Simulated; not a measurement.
# HSiCa3, ωPBEh: a self-consistent calculation at fixed positions

Program: an electronic-structure code (development build), plane waves with its own PAW datasets. The cell is a known structure type with other elements put in, at an estimated volume. It was generated, and needn't be a real material.

## Input

Lengths are in Å, energies in eV and positions fractional. Keys for the starting density, mixing and convergence are left out.

```yaml
crystal:
  lattice:
    - [4.677966, 0.0, 0.0]
    - [0.0, 4.677966, 0.0]
    - [0.0, 0.0, 4.677966]
  atoms:
    - { symbol: H, position: [0.5, 0.5, 0.5] }
    - { symbol: Si, position: [0.0, 0.0, 0.0] }
    - { symbol: Ca, position: [0.0, 0.5, 0.5] }
    - { symbol: Ca, position: [0.5, 0.0, 0.5] }
    - { symbol: Ca, position: [0.5, 0.5, 0.0] }
kpoints:
  mp_grid: { grid: [2, 2, 2], shift: [0, 0, 0] }
magnetization:
  spin_polarized: false
scf:
  occupations: { method: cold, width: 0.193 }
hamiltonian:
  pseudopotentials: { kind: paw }
  xc: wpbeh
basis:
  ecutwfc: 420
```

## Result

The hybrid ran on the mesh above. Its free energy and density were then corrected to a 4×4×4 mesh, by adding the change that a PBE run showed between the two meshes.

- Free energy: -6109.4584 eV per cell, -1221.8917 eV per atom (its zero depends on the PAW datasets)
- Valence electrons: 35
- k-points at the start of the run: 4
- Spin: not polarised

Electrons near each atom are the smooth valence density's integral over a sphere (radii in Å: H 0.66, Si 1.40, Ca 1.40). The spheres may overlap, only waves up to 11 Å⁻¹ are summed, and the values aren't ionic charges.

| Atom | Electrons |
|---|---|
| H 1 | 0.69 |
| Si 2 | 3.08 |
| Ca 3 | 8.52 |
| Ca 4 | 8.52 |
| Ca 5 | 8.52 |

Long-wave Fourier components of the smooth valence density, as its integral over the cell times exp(-iG·r), in electrons:

| h k l | d, Å | Re | Im |
|---|---|---|---|
| 0 0 1 | 4.678 | -5.76 | 0.00 |
| 0 1 0 | 4.678 | -5.76 | 0.00 |
| 1 0 0 | 4.678 | -5.76 | 0.00 |
| 0 1 1 | 3.308 | -3.85 | 0.00 |
| 0 1 -1 | 3.308 | -3.85 | 0.00 |
| 1 0 1 | 3.308 | -3.85 | 0.00 |
| 1 0 -1 | 3.308 | -3.85 | 0.00 |
| 1 1 0 | 3.308 | -3.85 | 0.00 |
| 1 -1 0 | 3.308 | -3.85 | 0.00 |
| 1 1 1 | 2.701 | 15.2 | 0.00 |
| 1 1 -1 | 2.701 | 15.2 | 0.00 |
| 1 -1 1 | 2.701 | 15.2 | 0.00 |
| 1 -1 -1 | 2.701 | 15.2 | 0.00 |
| 0 0 2 | 2.339 | 14.1 | 0.00 |

This state isn't known to be the ground state.
